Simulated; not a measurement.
# CdAs2C6, r2SCANh: a self-consistent calculation at fixed positions

Program: an electronic-structure code (development build), plane waves with its own PAW datasets. The cell is a known structure type with other elements put in, at an estimated volume. It was generated, and needn't be a real material.

## Input

Lengths are in Å, energies in eV and positions fractional. Keys for the starting density, mixing and convergence are left out.

```yaml
crystal:
  lattice:
    - [4.848991, 0.0, 0.0]
    - [-2.424496, 4.199351, 0.0]
    - [0.0, 0.0, 4.88827]
  atoms:
    - { symbol: Cd, position: [0.0, 0.0, 0.0] }
    - { symbol: As, position: [0.3333, 0.6667, 0.5] }
    - { symbol: As, position: [0.6667, 0.3333, 0.5] }
    - { symbol: C, position: [0.6243, 0.0, 0.2913] }
    - { symbol: C, position: [0.0, 0.6243, 0.2913] }
    - { symbol: C, position: [0.3757, 0.3757, 0.2913] }
    - { symbol: C, position: [0.0, 0.3757, 0.7087] }
    - { symbol: C, position: [0.3757, 0.0, 0.7087] }
    - { symbol: C, position: [0.6243, 0.6243, 0.7087] }
kpoints:
  mp_grid: { grid: [3, 3, 2], shift: [0, 0, 0] }
magnetization:
  spin_polarized: false
scf:
  occupations: { method: fermi_dirac }
hamiltonian:
  pseudopotentials: { kind: paw }
  xc: r2scanh
basis:
  ecutwfc: 500
```

## Result

The hybrid ran on the mesh above. Its free energy and density were then corrected to a 4×4×4 mesh, by adding the change that an r2SCAN run showed between the two meshes.

- Free energy: -19476.0920 eV per cell, -2164.0102 eV per atom (its zero depends on the PAW datasets)
- Valence electrons: 74
- k-points at the start of the run: 8
- Spin: not polarised

Electrons near each atom are the smooth valence density's integral over a sphere (radii in Å: Cd 1.40, As 1.40, C 1.06). The spheres may overlap, only waves up to 11 Å⁻¹ are summed, and the values aren't ionic charges.

| Atom | Electrons |
|---|---|
| Cd 1 | 18.95 |
| As 2 | 16.56 |
| As 3 | 16.56 |
| C 4 | 3.84 |
| C 5 | 3.84 |
| C 6 | 3.84 |
| C 7 | 3.84 |
| C 8 | 3.84 |
| C 9 | 3.84 |

Long-wave Fourier components of the smooth valence density, as its integral over the cell times exp(-iG·r), in electrons:

| h k l | d, Å | Re | Im |
|---|---|---|---|
| 0 0 1 | 4.888 | -13.1 | 0.00 |
| 1 0 0 | 4.199 | 1.62 | 0.00 |
| 0 1 0 | 4.199 | 1.62 | 0.00 |
| 1 -1 0 | 4.199 | 1.61 | 0.00 |
| 0 1 1 | 3.185 | 24.8 | 0.00 |
| 0 1 -1 | 3.185 | 24.8 | 0.00 |
| 1 0 1 | 3.185 | 24.8 | 0.00 |
| 1 0 -1 | 3.185 | 24.8 | 0.00 |
| 1 -1 1 | 3.185 | 24.8 | 0.00 |
| 1 -1 -1 | 3.185 | 24.8 | 0.00 |
| 0 0 2 | 2.444 | 19.6 | 0.00 |
| 1 1 0 | 2.425 | 23.7 | 0.00 |
| 2 -1 0 | 2.425 | 23.7 | 0.00 |
| 1 -2 0 | 2.425 | 23.7 | 0.00 |

This state isn't known to be the ground state.
